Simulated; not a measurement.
# InNHo3, PBE: a self-consistent calculation at fixed positions

Program: an electronic-structure code (development build), plane waves with its own PAW datasets. The cell matches entry 1533899 of the Crystallography Open Database, at 0.971 times its volume per atom.

## Input

Lengths are in Å, energies in eV and positions fractional. Keys for the starting density, mixing and convergence are left out.

```yaml
crystal:
  lattice:
    - [4.714159, 0.0, 0.0]
    - [0.0, 4.714159, 0.0]
    - [0.0, 0.0, 4.714159]
  atoms:
    - { symbol: In, position: [0.0, 0.0, 0.0] }
    - { symbol: "N", position: [0.5, 0.5, 0.5] }
    - { symbol: Ho, position: [0.5, 0.5, 0.0] }
    - { symbol: Ho, position: [0.0, 0.5, 0.5] }
    - { symbol: Ho, position: [0.5, 0.0, 0.5] }
kpoints:
  mp_grid: { grid: [4, 4, 4], shift: [0.5, 0.5, 0.5] }
magnetization:
  spin_polarized: false
scf:
  occupations: { method: fermi_dirac }
  lower_state_search: "off"
hamiltonian:
  pseudopotentials: { kind: paw }
  xc: pbe
basis:
  ecutwfc: 420
```

## Result

- Free energy: -39937.0268 eV per cell, -7987.4054 eV per atom (its zero depends on the PAW datasets)
- Energy extrapolated to zero smearing: -39936.0801 eV per cell
- Valence electrons: 81
- k-points at the start of the run: 4
- Spin: not polarised

Electrons near each atom are the smooth valence density's integral over a sphere (radii in Å: In 1.40, N 1.02, Ho 1.40). The spheres may overlap, only waves up to 11 Å⁻¹ are summed, and the values aren't ionic charges.

| Atom | Electrons |
|---|---|
| In 1 | 11.61 |
| N 2 | 4.91 |
| Ho 3 | 19.10 |
| Ho 4 | 19.10 |
| Ho 5 | 19.10 |

Long-wave Fourier components of the smooth valence density, as its integral over the cell times exp(-iG·r), in electrons:

| h k l | d, Å | Re | Im |
|---|---|---|---|
| 0 0 1 | 4.714 | -11.2 | 0.00 |
| 0 1 0 | 4.714 | -11.2 | 0.00 |
| 1 0 0 | 4.714 | -11.2 | 0.00 |
| 0 1 1 | 3.333 | -2.44 | 0.00 |
| 0 1 -1 | 3.333 | -2.44 | 0.00 |
| 1 0 1 | 3.333 | -2.44 | 0.00 |
| 1 0 -1 | 3.333 | -2.44 | 0.00 |
| 1 1 0 | 3.333 | -2.44 | 0.00 |
| 1 -1 0 | 3.333 | -2.44 | 0.00 |
| 1 1 1 | 2.722 | 41.6 | 0.00 |
| 1 1 -1 | 2.722 | 41.6 | 0.00 |
| 1 -1 1 | 2.722 | 41.6 | 0.00 |
| 1 -1 -1 | 2.722 | 41.6 | 0.00 |
| 0 0 2 | 2.357 | 42.2 | 0.00 |

This state isn't known to be the ground state.
